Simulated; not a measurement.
# F6MnZn, r2SCAN +U with spin-orbit coupling: a self-consistent calculation at fixed positions

Program: an electronic-structure code (development build), plane waves with its own PAW datasets. The cell is a known structure type with other elements put in, at an estimated volume. It was generated, and needn't be a real material.

## Input

Lengths are in Å, energies in eV and positions fractional. Keys for the starting density, mixing and convergence are left out.

```yaml
crystal:
  lattice:
    - [2.440146, 4.226452, 0.0]
    - [-2.440146, 4.226452, 0.0]
    - [0.0, -2.817635, 4.499068]
  atoms:
    - { symbol: F, position: [0.244, 0.624, 0.775] }
    - { symbol: F, position: [0.907, 0.244, 0.775] }
    - { symbol: F, position: [0.624, 0.907, 0.775] }
    - { symbol: F, position: [0.756, 0.376, 0.225] }
    - { symbol: F, position: [0.093, 0.756, 0.225] }
    - { symbol: F, position: [0.376, 0.093, 0.225] }
    - { symbol: Mn, position: [0.0, 0.0, 0.0], spin: 4.5, spin_axis: [0.0, -0.53077, 0.84751] }
    - { symbol: Zn, position: [0.5, 0.5, 0.5] }
kpoints:
  mp_grid: { grid: [5, 5, 4], shift: [0.0, 0.0, 0.0] }
magnetization:
  noncollinear: true
  spin_orbit: true
scf:
  occupations: { method: fermi_dirac }
hamiltonian:
  pseudopotentials: { kind: paw_fr }
  xc: r2scan
  hubbard:
    projectors: all-electron-ortho-atomic
    sites: [{ species: Mn, l: d, u_eff: 4.64 }]
basis:
  ecutwfc: 500
```

## Result

- Free energy: -12085.4846 eV per cell, -1510.6856 eV per atom (its zero depends on the PAW datasets)
- Energy extrapolated to zero smearing: -12085.4846 eV per cell
- Valence electrons: 69
- k-points at the start of the run: 51
- Spin: spinor wavefunctions
- Total spin moment of the cell: about (0.0, -1.6, 2.5) μB

Electrons near each atom are the smooth valence density's integral over a sphere (radii in Å: F 0.96, Mn 1.40, Zn 1.40). The spheres may overlap, only waves up to 11 Å⁻¹ are summed, and the values aren't ionic charges. The spin moments are the program's own, under a smooth weight round each atom that overlaps its neighbours', so an atom can show some of a neighbour's spin and they needn't add up to the total.

| Atom | Electrons | Spin moment (x, y, z), μB |
|---|---|---|
| F 1 | 6.76 | 0.00, -0.11, 0.17 |
| F 2 | 6.76 | 0.00, -0.11, 0.17 |
| F 3 | 6.76 | 0.00, -0.11, 0.17 |
| F 4 | 6.76 | 0.00, -0.11, 0.17 |
| F 5 | 6.76 | 0.00, -0.11, 0.17 |
| F 6 | 6.76 | 0.00, -0.11, 0.17 |
| Mn 7 | 16.20 | 0.00, -1.52, 2.42 |
| Zn 8 | 11.40 | 0.00, 0.01, -0.01 |

Eigenvalues of the Hubbard occupation matrices (spin and orbital together):

- Mn 7 3d: 0.10 0.10 0.10 0.26 0.26 0.43 0.43 0.99 0.99 0.99

Long-wave Fourier components of the smooth valence density, as its integral over the cell times exp(-iG·r), in electrons:

| h k l | d, Å | Re | Im |
|---|---|---|---|
| 0 0 1 | 4.499 | 8.19 | 0.00 |
| 0 1 0 | 4.033 | 4.07 | 0.00 |
| 1 0 0 | 4.033 | 4.07 | 0.00 |
| 1 1 -1 | 4.033 | 4.06 | 0.00 |
| 0 1 -1 | 3.582 | 23.2 | 0.00 |
| 1 0 -1 | 3.582 | 23.2 | 0.00 |
| 1 1 0 | 3.582 | 23.2 | 0.00 |
| 0 1 1 | 2.637 | 14.7 | 0.00 |
| 1 0 1 | 2.637 | 14.7 | 0.00 |
| 1 1 -2 | 2.637 | 14.7 | 0.00 |
| 1 -1 0 | 2.440 | 2.30 | 0.00 |
| 1 2 -1 | 2.440 | 2.30 | 0.00 |
| 2 1 -1 | 2.440 | 2.30 | 0.00 |
| 0 1 -2 | 2.275 | 0.42 | 0.00 |

This state isn't known to be the ground state.
